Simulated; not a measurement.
# CoFeCs2S4, revPBE with spin-orbit coupling: a self-consistent calculation at fixed positions

Program: an electronic-structure code (development build), plane waves with its own PAW datasets. The cell is a known structure type with other elements put in, at an estimated volume. It was generated, and needn't be a real material.

## Input

Lengths are in Å, energies in eV and positions fractional. Keys for the starting density, mixing and convergence are left out.

```yaml
crystal:
  lattice:
    - [4.740712, 4.811705, 0.0]
    - [4.740712, -4.811705, 0.0]
    - [4.747964, 0.0, -4.776229]
  atoms:
    - { symbol: Co, position: [0.0054, 0.9946, 0.5], spin: 3, spin_axis: [0.70501, 0.0, -0.7092] }
    - { symbol: Fe, position: [0.25505, 0.74495, 0.0], spin: -4, spin_axis: [0.70501, 0.0, -0.7092] }
    - { symbol: Cs, position: [0.7966, 0.2034, 0.0] }
    - { symbol: Cs, position: [0.5373, 0.4627, 0.5] }
    - { symbol: S, position: [0.6156, 0.8502, 0.9741] }
    - { symbol: S, position: [0.1498, 0.3844, 0.0259] }
    - { symbol: S, position: [0.3335, 0.0803, 0.5618] }
    - { symbol: S, position: [0.9197, 0.6665, 0.4382] }
kpoints:
  mp_grid: { grid: [3, 3, 4], shift: [0.5, 0.5, 0.5] }
magnetization:
  noncollinear: true
  spin_orbit: true
scf:
  occupations: { method: fermi_dirac }
hamiltonian:
  pseudopotentials: { kind: paw_fr }
  xc: revpbe
basis:
  ecutwfc: 420
```

## Result

- Free energy: -24595.8545 eV per cell, -3074.4818 eV per atom (its zero depends on the PAW datasets)
- Energy extrapolated to zero smearing: -24595.7859 eV per cell
- Valence electrons: 75
- k-points at the start of the run: 24
- Spin: spinor wavefunctions
- Total spin moment of the cell: about (-0.9, 0.0, -0.8) μB

Electrons near each atom are the smooth valence density's integral over a sphere (radii in Å: Co 1.39, Fe 1.40, Cs 1.40, S 1.32). The spheres may overlap, only waves up to 11 Å⁻¹ are summed, and the values aren't ionic charges. The spin moments are the program's own, under a smooth weight round each atom that overlaps its neighbours', so an atom can show some of a neighbour's spin and they needn't add up to the total.

| Atom | Electrons | Spin moment (x, y, z), μB |
|---|---|---|
| Co 1 | 15.90 | 1.83, 0.00, 1.31 |
| Fe 2 | 15.11 | -2.62, 0.00, -1.99 |
| Cs 3 | 6.79 | 0.00, 0.00, 0.00 |
| Cs 4 | 6.85 | 0.02, 0.00, 0.01 |
| S 5 | 5.29 | 0.00, 0.00, -0.01 |
| S 6 | 5.29 | 0.00, 0.00, -0.01 |
| S 7 | 5.31 | -0.01, 0.00, -0.01 |
| S 8 | 5.31 | -0.01, 0.00, -0.01 |

Long-wave Fourier components of the smooth valence density, as its integral over the cell times exp(-iG·r), in electrons:

| h k l | d, Å | Re | Im |
|---|---|---|---|
| 0 1 1 | 5.518 | -8.85 | 11.6 |
| 1 0 1 | 5.518 | -8.85 | -11.6 |
| 0 1 0 | 5.512 | 11.5 | 9.68 |
| 1 0 0 | 5.512 | 11.5 | -9.68 |
| 1 -1 0 | 4.812 | 2.13 | 0.40 |
| 0 0 1 | 4.776 | -0.55 | 0.00 |
| 1 1 1 | 4.741 | -0.61 | 0.00 |
| 1 -1 1 | 3.390 | -30.8 | 17.6 |
| 1 -1 -1 | 3.390 | -30.8 | 17.6 |
| 0 2 1 | 3.377 | -32.1 | 6.82 |
| 2 0 1 | 3.377 | -32.1 | -6.82 |
| 1 1 2 | 3.367 | 20.9 | 0.00 |
| 1 1 0 | 3.362 | 20.8 | 0.00 |
| 1 -2 -1 | 2.896 | -10.8 | 7.16 |

This state isn't known to be the ground state.
